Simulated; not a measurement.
# Fe6Ga6Sc, r2SCAN: a self-consistent calculation at fixed positions

Program: an electronic-structure code (development build), plane waves with its own PAW datasets. The cell is strained, with displaced atoms. It was generated, and needn't be a real material.

## Input

Lengths are in Å, energies in eV and positions fractional. Keys for the starting density, mixing and convergence are left out.

```yaml
crystal:
  lattice:
    - [-0.071847, 0.020296, 4.993559]
    - [4.176981, -4.480806, 2.418865]
    - [4.22765, 4.460075, -2.539796]
  atoms:
    - { symbol: Fe, position: [0.496652, 0.762066, 0.751249] }
    - { symbol: Fe, position: [0.497425, 0.243575, 0.239097] }
    - { symbol: Ga, position: [0.338757, 0.156116, 0.834654] }
    - { symbol: Ga, position: [0.666639, 0.840913, 0.163809] }
    - { symbol: Ga, position: [0.014853, 0.332401, 0.334718] }
    - { symbol: Ga, position: [0.0105, 0.665737, 0.66576] }
    - { symbol: Sc, position: [0.999142, 0.989339, 0.994275] }
    - { symbol: Ga, position: [0.355588, 0.656311, 0.352805] }
    - { symbol: Ga, position: [0.659916, 0.341593, 0.660086] }
    - { symbol: Fe, position: [0.506393, 0.998312, 0.512665] }
    - { symbol: Fe, position: [0.001695, 0.009738, 0.502398] }
    - { symbol: Fe, position: [0.493716, 0.501888, 0.995977] }
    - { symbol: Fe, position: [0.005076, 0.500098, 0.00147] }
kpoints:
  mp_grid: { grid: [4, 3, 3], shift: [0.0, 0.5, 0.0] }
magnetization:
  spin_polarized: false
scf:
  occupations: { method: fermi_dirac, width: 0.0217 }
  lower_state_search: "off"
hamiltonian:
  pseudopotentials: { kind: paw }
  xc: r2scan
basis:
  ecutwfc: 500
```

## Result

- Free energy: -51794.8246 eV per cell, -3984.2173 eV per atom (its zero depends on the PAW datasets)
- Energy extrapolated to zero smearing: -51794.8005 eV per cell
- Valence electrons: 185
- k-points at the start of the run: 19
- Spin: not polarised

Electrons near each atom are the smooth valence density's integral over a sphere (radii in Å: Fe 1.40, Ga 1.40, Sc 1.40). The spheres may overlap, only waves up to 11 Å⁻¹ are summed, and the values aren't ionic charges.

| Atom | Electrons |
|---|---|
| Fe 1 | 15.98 |
| Fe 2 | 15.91 |
| Ga 3 | 12.34 |
| Ga 4 | 12.26 |
| Ga 5 | 12.12 |
| Ga 6 | 12.17 |
| Sc 7 | 9.43 |
| Ga 8 | 12.20 |
| Ga 9 | 12.21 |
| Fe 10 | 15.92 |
| Fe 11 | 15.92 |
| Fe 12 | 15.86 |
| Fe 13 | 15.87 |

Long-wave Fourier components of the smooth valence density, as its integral over the cell times exp(-iG·r), in electrons:

| h k l | d, Å | Re | Im |
|---|---|---|---|
| 0 1 0 | 6.143 | -0.73 | 0.00 |
| 0 0 1 | 6.115 | -2.70 | 2.61 |
| 0 1 -1 | 4.480 | -14.9 | -1.53 |
| 1 0 0 | 4.375 | -21.0 | -1.95 |
| 1 0 -1 | 4.347 | -3.60 | 0.86 |
| 1 1 -1 | 4.346 | -20.9 | 1.50 |
| 1 1 0 | 4.238 | -4.43 | 0.89 |
| 0 1 1 | 4.201 | -40.3 | 1.93 |
| 1 -1 0 | 3.134 | -2.73 | 2.66 |
| 1 1 -2 | 3.106 | -2.10 | -1.84 |
| 1 0 1 | 3.086 | -1.60 | -0.87 |
| 1 -1 -1 | 3.073 | -0.20 | 0.90 |
| 1 2 -1 | 3.072 | -4.71 | 3.23 |
| 0 2 0 | 3.072 | 5.78 | -0.13 |

This state isn't known to be the ground state.
